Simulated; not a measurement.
# Ca3NAs, LDA: a self-consistent calculation at fixed positions

Program: an electronic-structure code (development build), plane waves with its own PAW datasets. The cell is a known structure type with other elements put in, then strained and with its atoms displaced. It was generated, and needn't be a real material.

## Input

Lengths are in Å, energies in eV and positions fractional. Keys for the starting density, mixing and convergence are left out.

```yaml
crystal:
  lattice:
    - [4.912893, 0.053026, 0.002215]
    - [0.053026, 4.919373, 0.007596]
    - [0.002215, 0.007596, 4.842614]
  atoms:
    - { symbol: Ca, position: [0.993821, 0.528481, 0.499189] }
    - { symbol: Ca, position: [0.486492, 0.994571, 0.521549] }
    - { symbol: Ca, position: [0.476019, 0.461711, 0.007511] }
    - { symbol: "N", position: [0.486266, 0.494746, 0.485222] }
    - { symbol: As, position: [0.023575, 0.008351, 0.987206] }
kpoints:
  mp_grid: { grid: [4, 4, 4], shift: [0.0, 0.0, 0.0] }
magnetization:
  spin_polarized: false
scf:
  occupations: { method: fermi_dirac, width: 0.0198 }
  lower_state_search: "off"
hamiltonian:
  pseudopotentials: { kind: paw }
  xc: lda
basis:
  ecutwfc: 420
```

## Result

- Free energy: -10470.9412 eV per cell, -2094.1882 eV per atom (its zero depends on the PAW datasets)
- Energy extrapolated to zero smearing: -10470.9412 eV per cell
- Valence electrons: 50
- k-points at the start of the run: 36
- Spin: not polarised

Electrons near each atom are the smooth valence density's integral over a sphere (radii in Å: Ca 1.40, N 1.02, As 1.40). The spheres may overlap, only waves up to 11 Å⁻¹ are summed, and the values aren't ionic charges.

| Atom | Electrons |
|---|---|
| Ca 1 | 8.49 |
| Ca 2 | 8.50 |
| Ca 3 | 8.54 |
| N 4 | 4.71 |
| As 5 | 13.93 |

Long-wave Fourier components of the smooth valence density, as the integral over the cell of the density times exp(-iG·r), in electrons:

| h k l | d, Å | Re | Im |
|---|---|---|---|
| 0 1 0 | 4.918 | 0.89 | -1.04 |
| 1 0 0 | 4.912 | 0.55 | -3.83 |
| 0 0 1 | 4.843 | 0.62 | 1.24 |
| 1 1 0 | 3.514 | 8.27 | 0.80 |
| 0 1 1 | 3.456 | 8.81 | -0.84 |
| 1 0 1 | 3.450 | 8.73 | -1.27 |
| 1 0 -1 | 3.447 | 8.45 | -2.61 |
| 0 1 -1 | 3.445 | 8.91 | -5.68 |
| 1 -1 0 | 3.439 | 8.85 | -3.07 |
| 1 1 1 | 2.848 | 22.1 | -0.86 |
| 1 1 -1 | 2.840 | 21.3 | 0.09 |
| 1 -1 -1 | 2.806 | 21.8 | 0.33 |
| 1 -1 1 | 2.802 | 22.0 | -0.63 |
| 0 2 0 | 2.459 | 24.5 | 0.13 |

This state isn't known to be the ground state.
